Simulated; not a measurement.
# BaSb2O6, PBE: a self-consistent calculation at fixed positions

Program: an electronic-structure code (development build), plane waves with its own PAW datasets. The cell is strained, with displaced atoms. It was generated, and needn't be a real material.

## Input

Lengths are in Å, energies in eV and positions fractional. Keys for the starting density, mixing and convergence are left out.

```yaml
crystal:
  lattice:
    - [2.791284, 4.783496, -0.026817]
    - [-2.712051, 4.737751, -0.018864]
    - [-0.008638, -0.028644, 5.890634]
  atoms:
    - { symbol: Ba, position: [0.001109, 0.019687, 0.005105] }
    - { symbol: Sb, position: [0.317259, 0.339254, 0.494258] }
    - { symbol: Sb, position: [0.658485, 0.668567, 0.519332] }
    - { symbol: O, position: [0.382339, 0.608802, 0.269643] }
    - { symbol: O, position: [0.009141, 0.417434, 0.293773] }
    - { symbol: O, position: [0.602729, 0.053181, 0.315748] }
    - { symbol: O, position: [0.985198, 0.563117, 0.680321] }
    - { symbol: O, position: [0.608048, 0.403149, 0.65419] }
    - { symbol: O, position: [0.41992, 0.003913, 0.710425] }
kpoints:
  mp_grid: { grid: [4, 4, 3], shift: [0.5, 0.5, 0.0] }
magnetization:
  spin_polarized: false
scf:
  occupations: { method: fermi_dirac }
  lower_state_search: "off"
hamiltonian:
  pseudopotentials: { kind: paw }
  xc: pbe
basis:
  ecutwfc: 420
```

## Result

- Free energy: -22322.7763 eV per cell, -2480.3085 eV per atom (its zero depends on the PAW datasets)
- Energy extrapolated to zero smearing: -22322.7763 eV per cell
- Valence electrons: 76
- k-points at the start of the run: 24
- Spin: not polarised

Electrons near each atom are the smooth valence density's integral over a sphere (radii in Å: Ba 1.40, Sb 1.40, O 0.95). The spheres may overlap, only waves up to 11 Å⁻¹ are summed, and the values aren't ionic charges.

| Atom | Electrons |
|---|---|
| Ba 1 | 7.30 |
| Sb 2 | 13.95 |
| Sb 3 | 13.99 |
| O 4 | 5.59 |
| O 5 | 5.71 |
| O 6 | 5.69 |
| O 7 | 5.84 |
| O 8 | 5.85 |
| O 9 | 5.70 |

Long-wave Fourier components of the smooth valence density, as the integral over the cell of the density times exp(-iG·r), in electrons:

| h k l | d, Å | Re | Im |
|---|---|---|---|
| 0 0 1 | 5.890 | -29.1 | -0.31 |
| 1 0 0 | 4.799 | -11.4 | -0.26 |
| 1 1 0 | 4.760 | -12.7 | -0.26 |
| 0 1 0 | 4.730 | -13.5 | -2.67 |
| 1 0 -1 | 3.734 | 19.2 | -0.33 |
| 1 1 -1 | 3.720 | 12.4 | 2.02 |
| 1 0 1 | 3.707 | 13.2 | -2.46 |
| 0 1 -1 | 3.692 | 19.1 | 0.54 |
| 1 1 1 | 3.685 | 21.3 | -4.24 |
| 0 1 1 | 3.684 | 16.2 | 1.47 |
| 0 0 2 | 2.945 | 0.70 | -4.63 |
| 2 1 0 | 2.769 | 6.90 | 0.09 |
| 1 -1 0 | 2.751 | 5.69 | 1.55 |
| 1 2 0 | 2.729 | 12.5 | 3.02 |

This state isn't known to be the ground state.
